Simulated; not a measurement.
# Ga2Pt2Mn2, PBE: a self-consistent calculation at fixed positions

Program: an electronic-structure code (development build), plane waves with its own PAW datasets. The cell is a slab in vacuum. It was generated, and needn't be a real material.

## Input

Lengths are in Å, energies in eV and positions fractional. Keys for the starting density, mixing and convergence are left out.

```yaml
crystal:
  lattice:
    - [5.476192, 0.0, 0.0]
    - [-0.107272, 4.394984, 0.0]
    - [0.0, 0.0, 19.63287301]
  atoms:
    - { symbol: Ga, position: [0.750633, 0.076651, 0.49380358] }
    - { symbol: Ga, position: [0.244261, 0.580573, 0.43313961] }
    - { symbol: Pt, position: [0.244016, 0.089548, 0.50057145] }
    - { symbol: Pt, position: [0.753187, 0.562584, 0.43294733] }
    - { symbol: Mn, position: [0.994822, 0.591179, 0.56705267] }
    - { symbol: Mn, position: [0.500127, 0.581933, 0.56558296] }
kpoints:
  mp_grid: { grid: [4, 4, 1], shift: [0.5, 0.0, 0.0] }
magnetization:
  spin_polarized: false
scf:
  occupations: { method: fermi_dirac }
  lower_state_search: "off"
hamiltonian:
  pseudopotentials: { kind: paw }
  xc: pbe
efield:
  axis: 3
  dipole_correction: true
basis:
  ecutwfc: 420
```

## Result

- Free energy: -40403.3301 eV per cell, -6733.8884 eV per atom (its zero depends on the PAW datasets)
- Energy extrapolated to zero smearing: -40403.0702 eV per cell
- Valence electrons: 92
- k-points at the start of the run: 8
- Spin: not polarised

Electrons near each atom are the smooth valence density's integral over a sphere (radii in Å: Ga 1.40, Pt 1.40, Mn 1.40). The spheres may overlap, only waves up to 11 Å⁻¹ are summed, and the values aren't ionic charges.

| Atom | Electrons |
|---|---|
| Ga 1 | 12.06 |
| Ga 2 | 11.94 |
| Pt 3 | 16.88 |
| Pt 4 | 16.88 |
| Mn 5 | 13.99 |
| Mn 6 | 13.99 |

Long-wave Fourier components of the smooth valence density, as the integral over the cell of the density times exp(-iG·r), in electrons:

| h k l | d, Å | Re | Im |
|---|---|---|---|
| 0 0 1 | 19.633 | -85.7 | -0.94 |
| 0 0 2 | 9.816 | 68.6 | 1.59 |
| 0 0 3 | 6.544 | -45.0 | -1.77 |
| 1 0 0 | 5.475 | 1.33 | 0.45 |
| 1 0 1 | 5.273 | 0.73 | -0.25 |
| 1 0 -1 | 5.273 | -3.15 | 0.13 |
| 0 0 4 | 4.908 | 20.5 | 1.56 |
| 1 0 2 | 4.781 | -2.53 | -0.59 |
| 1 0 -2 | 4.781 | 4.28 | -1.32 |
| 0 1 0 | 4.395 | -22.0 | 10.8 |
| 0 1 1 | 4.289 | 17.1 | -8.57 |
| 0 1 -1 | 4.289 | 19.2 | -9.02 |
| 1 0 3 | 4.199 | 3.67 | 1.67 |
| 1 0 -3 | 4.199 | -4.56 | 2.72 |

This state isn't known to be the ground state. Spin polarisation was switched off, and a magnetic state may lie much lower.
